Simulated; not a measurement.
# As2Nb2La2, PBE: a self-consistent calculation at fixed positions

Program: an electronic-structure code (development build), plane waves with its own PAW datasets. The cell is a known structure type with other elements put in, then strained and with its atoms displaced. It was generated, and needn't be a real material.

## Input

Lengths are in Å, energies in eV and positions fractional. Keys for the starting density, mixing and convergence are left out.

```yaml
crystal:
  lattice:
    - [-0.031167, 4.260088, 0.058476]
    - [4.214166, -0.031167, -0.001655]
    - [2.094454, 2.010063, -7.52317]
  atoms:
    - { symbol: As, position: [0.022524, 0.99307, 0.008616] }
    - { symbol: As, position: [0.707437, 0.194607, 0.548982] }
    - { symbol: Nb, position: [0.127977, 0.146291, 0.689325] }
    - { symbol: Nb, position: [0.971185, 0.381925, 0.197135] }
    - { symbol: La, position: [0.568328, 0.569259, 0.837691] }
    - { symbol: La, position: [0.323798, 0.826754, 0.356028] }
kpoints:
  mp_grid: { grid: [4, 5, 3], shift: [0.0, 0.0, 0.5] }
magnetization:
  spin_polarized: true
  magnetic_field: 87.28
scf:
  occupations: { method: gaussian, width: 0.1326 }
hamiltonian:
  pseudopotentials: { kind: paw }
  xc: pbe
basis:
  ecutwfc: 420
```

## Result

- Free energy: -31317.9609 eV per cell, -5219.6602 eV per atom (its zero depends on the PAW datasets)
- Energy extrapolated to zero smearing: -31317.9274 eV per cell
- Valence electrons: 78
- k-points at the start of the run: 31
- Spin: collinear
- Total spin moment of the cell: about 0.3 μB

Electrons near each atom are the smooth valence density's integral over a sphere (radii in Å: As 1.40, Nb 1.40, La 1.40). The spheres may overlap, only waves up to 11 Å⁻¹ are summed, and the values aren't ionic charges. The spin moments are the program's own, from other spheres that don't overlap.

| Atom | Electrons | Spin moment, μB |
|---|---|---|
| As 1 | 14.49 | 0.00 |
| As 2 | 14.62 | 0.00 |
| Nb 3 | 11.79 | 0.02 |
| Nb 4 | 11.49 | 0.10 |
| La 5 | 8.35 | 0.01 |
| La 6 | 8.34 | 0.02 |

Long-wave Fourier components of the smooth valence density, as its integral over the cell times exp(-iG·r), in electrons:

| h k l | d, Å | Re | Im |
|---|---|---|---|
| 0 0 1 | 7.549 | -0.77 | 3.90 |
| 1 0 0 | 4.128 | 15.4 | 1.90 |
| 1 0 1 | 4.069 | 11.6 | -11.6 |
| 0 1 1 | 4.059 | 5.46 | 14.8 |
| 0 1 0 | 4.058 | 12.1 | -15.9 |
| 0 0 2 | 3.775 | 4.03 | -8.62 |
| 1 0 -1 | 3.296 | 14.6 | 0.20 |
| 0 1 2 | 3.232 | -2.55 | -5.87 |
| 0 1 -1 | 3.230 | -5.02 | 4.32 |
| 1 0 2 | 3.208 | 6.14 | -3.33 |
| 1 -1 0 | 3.018 | 0.92 | 3.32 |
| 1 1 1 | 2.974 | 0.49 | -0.21 |
| 1 -1 -1 | 2.821 | 16.6 | -14.9 |
| 1 1 0 | 2.785 | 17.0 | -12.0 |

This state isn't known to be the ground state.
